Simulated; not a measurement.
# Os2S8Lu4, a composed functional: a self-consistent calculation at fixed positions

Program: an electronic-structure code (development build), plane waves with its own PAW datasets. The cell is a known structure type with other elements put in, then strained and with its atoms displaced. It was generated, and needn't be a real material.

## Input

Lengths are in Å, energies in eV and positions fractional. Keys for the starting density, mixing and convergence are left out.

```yaml
crystal:
  lattice:
    - [-0.08174, 4.98886, 5.438493]
    - [5.371794, -0.200862, 5.557614]
    - [5.37527, 5.111458, -0.204338]
  atoms:
    - { symbol: Os, position: [0.988831, 0.962803, 0.013367] }
    - { symbol: Os, position: [0.277871, 0.25435, 0.289011] }
    - { symbol: S, position: [0.452395, 0.347795, 0.335818] }
    - { symbol: S, position: [0.34872, 0.897083, 0.911926] }
    - { symbol: S, position: [0.370951, 0.35324, 0.872173] }
    - { symbol: S, position: [0.85154, 0.364307, 0.908093] }
    - { symbol: S, position: [0.889097, 0.344203, 0.409176] }
    - { symbol: S, position: [0.892892, 0.890015, 0.850781] }
    - { symbol: S, position: [0.358308, 0.849601, 0.43146] }
    - { symbol: S, position: [0.846544, 0.905581, 0.355701] }
    - { symbol: Lu, position: [0.616759, 0.598063, 0.646444] }
    - { symbol: Lu, position: [0.135152, 0.598523, 0.650562] }
    - { symbol: Lu, position: [0.626902, 0.633971, 0.110665] }
    - { symbol: Lu, position: [0.559699, 0.145146, 0.626164] }
kpoints:
  mp_grid: { grid: [3, 3, 3], shift: [0.5, 0.0, 0.5] }
magnetization:
  spin_polarized: false
scf:
  occupations: { method: fermi_dirac }
  lower_state_search: "off"
hamiltonian:
  pseudopotentials: { kind: paw }
  xc: { exchange: rpw86, correlation: vwn5 }
basis:
  ecutwfc: 420
```

## Result

- Free energy: -90121.6011 eV per cell, -6437.2572 eV per atom (its zero depends on the PAW datasets)
- Energy extrapolated to zero smearing: -90121.4154 eV per cell
- Valence electrons: 180
- k-points at the start of the run: 14
- Spin: not polarised

Electrons near each atom are the smooth valence density's integral over a sphere (radii in Å: Os 1.40, S 1.32, Lu 1.40). The spheres may overlap, only waves up to 11 Å⁻¹ are summed, and the values aren't ionic charges.

| Atom | Electrons |
|---|---|
| Os 1 | 15.25 |
| Os 2 | 15.01 |
| S 3 | 6.35 |
| S 4 | 5.66 |
| S 5 | 5.63 |
| S 6 | 5.51 |
| S 7 | 5.44 |
| S 8 | 5.91 |
| S 9 | 5.51 |
| S 10 | 5.56 |
| Lu 11 | 22.96 |
| Lu 12 | 22.98 |
| Lu 13 | 22.94 |
| Lu 14 | 23.27 |

Long-wave Fourier components of the smooth valence density, as its integral over the cell times exp(-iG·r), in electrons:

| h k l | d, Å | Re | Im |
|---|---|---|---|
| 0 1 0 | 6.335 | -21.8 | 11.2 |
| 0 0 1 | 6.332 | -14.4 | 23.0 |
| 1 0 0 | 6.145 | -27.6 | 11.1 |
| 1 1 1 | 6.022 | -9.57 | -18.1 |
| 1 1 0 | 5.592 | -0.70 | 6.11 |
| 0 1 1 | 5.413 | 1.79 | 4.78 |
| 1 0 1 | 5.143 | 13.1 | 6.33 |
| 1 0 -1 | 3.921 | 19.1 | 11.5 |
| 0 1 -1 | 3.905 | 20.1 | 21.8 |
| 1 2 1 | 3.858 | 20.1 | -7.09 |
| 1 -1 0 | 3.758 | 23.7 | -11.9 |
| 1 1 2 | 3.700 | 17.4 | -13.4 |
| 2 1 1 | 3.676 | 15.6 | 14.5 |
| 1 1 -1 | 3.405 | 34.3 | -29.9 |

This state isn't known to be the ground state.
